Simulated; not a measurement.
# TbGa6Nb6, PBE: a self-consistent calculation at fixed positions

Program: an electronic-structure code (development build), plane waves with its own PAW datasets. The cell is a known structure type with other elements put in, then strained and with its atoms displaced. It was generated, and needn't be a real material.

## Input

Lengths are in Å, energies in eV and positions fractional. Keys for the starting density, mixing and convergence are left out.

```yaml
crystal:
  lattice:
    - [5.231969, -0.085225, 0.054445]
    - [-2.689792, 4.583513, -0.029146]
    - [0.090084, -0.003676, 8.709334]
  atoms:
    - { symbol: Tb, position: [0.004392, 0.009178, 0.999495] }
    - { symbol: Ga, position: [0.332426, 0.66699, 0.497976] }
    - { symbol: Ga, position: [0.674585, 0.340186, 0.499241] }
    - { symbol: Ga, position: [0.337383, 0.671857, 0.996004] }
    - { symbol: Ga, position: [0.66989, 0.330646, 0.998637] }
    - { symbol: Ga, position: [0.996557, 0.999426, 0.333208] }
    - { symbol: Ga, position: [0.992772, 0.998348, 0.671477] }
    - { symbol: Nb, position: [0.995464, 0.503633, 0.247996] }
    - { symbol: Nb, position: [0.505351, 0.991566, 0.241739] }
    - { symbol: Nb, position: [0.502966, 0.499637, 0.251331] }
    - { symbol: Nb, position: [0.492729, 0.994092, 0.748251] }
    - { symbol: Nb, position: [0.005503, 0.502925, 0.753076] }
    - { symbol: Nb, position: [0.503005, 0.503809, 0.752866] }
kpoints:
  mp_grid: { grid: [4, 4, 2], shift: [0.0, 0.5, 0.5] }
magnetization:
  spin_polarized: false
scf:
  occupations: { method: fermi_dirac }
  lower_state_search: "off"
hamiltonian:
  pseudopotentials: { kind: paw }
  xc: pbe
basis:
  ecutwfc: 420
```

## Result

- Free energy: -59949.3467 eV per cell, -4611.4882 eV per atom (its zero depends on the PAW datasets)
- Energy extrapolated to zero smearing: -59948.8434 eV per cell
- Valence electrons: 175
- k-points at the start of the run: 16
- Spin: not polarised

Electrons near each atom are the smooth valence density's integral over a sphere (radii in Å: Tb 1.40, Ga 1.40, Nb 1.40). The spheres may overlap, only waves up to 11 Å⁻¹ are summed, and the values aren't ionic charges.

| Atom | Electrons |
|---|---|
| Tb 1 | 17.04 |
| Ga 2 | 12.40 |
| Ga 3 | 12.38 |
| Ga 4 | 12.64 |
| Ga 5 | 12.61 |
| Ga 6 | 12.33 |
| Ga 7 | 12.35 |
| Nb 8 | 11.98 |
| Nb 9 | 11.93 |
| Nb 10 | 11.90 |
| Nb 11 | 11.95 |
| Nb 12 | 11.99 |
| Nb 13 | 11.91 |

Long-wave Fourier components of the smooth valence density, as its integral over the cell times exp(-iG·r), in electrons:

| h k l | d, Å | Re | Im |
|---|---|---|---|
| 0 0 1 | 8.708 | 6.72 | 0.45 |
| 1 -1 0 | 4.596 | -4.96 | 1.47 |
| 0 1 0 | 4.539 | -4.30 | 1.12 |
| 1 0 0 | 4.469 | -3.83 | 0.99 |
| 0 0 2 | 4.354 | -10.2 | 0.97 |
| 1 -1 1 | 4.096 | 2.94 | 0.42 |
| 1 -1 -1 | 4.034 | 3.36 | 0.32 |
| 0 1 -1 | 4.026 | 4.95 | -1.16 |
| 0 1 1 | 4.024 | 4.56 | -0.87 |
| 1 0 1 | 4.004 | 4.36 | -0.59 |
| 1 0 -1 | 3.948 | 2.05 | -0.76 |
| 1 -1 2 | 3.190 | -2.66 | 1.12 |
| 1 0 2 | 3.146 | -1.06 | 0.12 |
| 0 1 -2 | 3.143 | -1.64 | -0.11 |

This state isn't known to be the ground state.
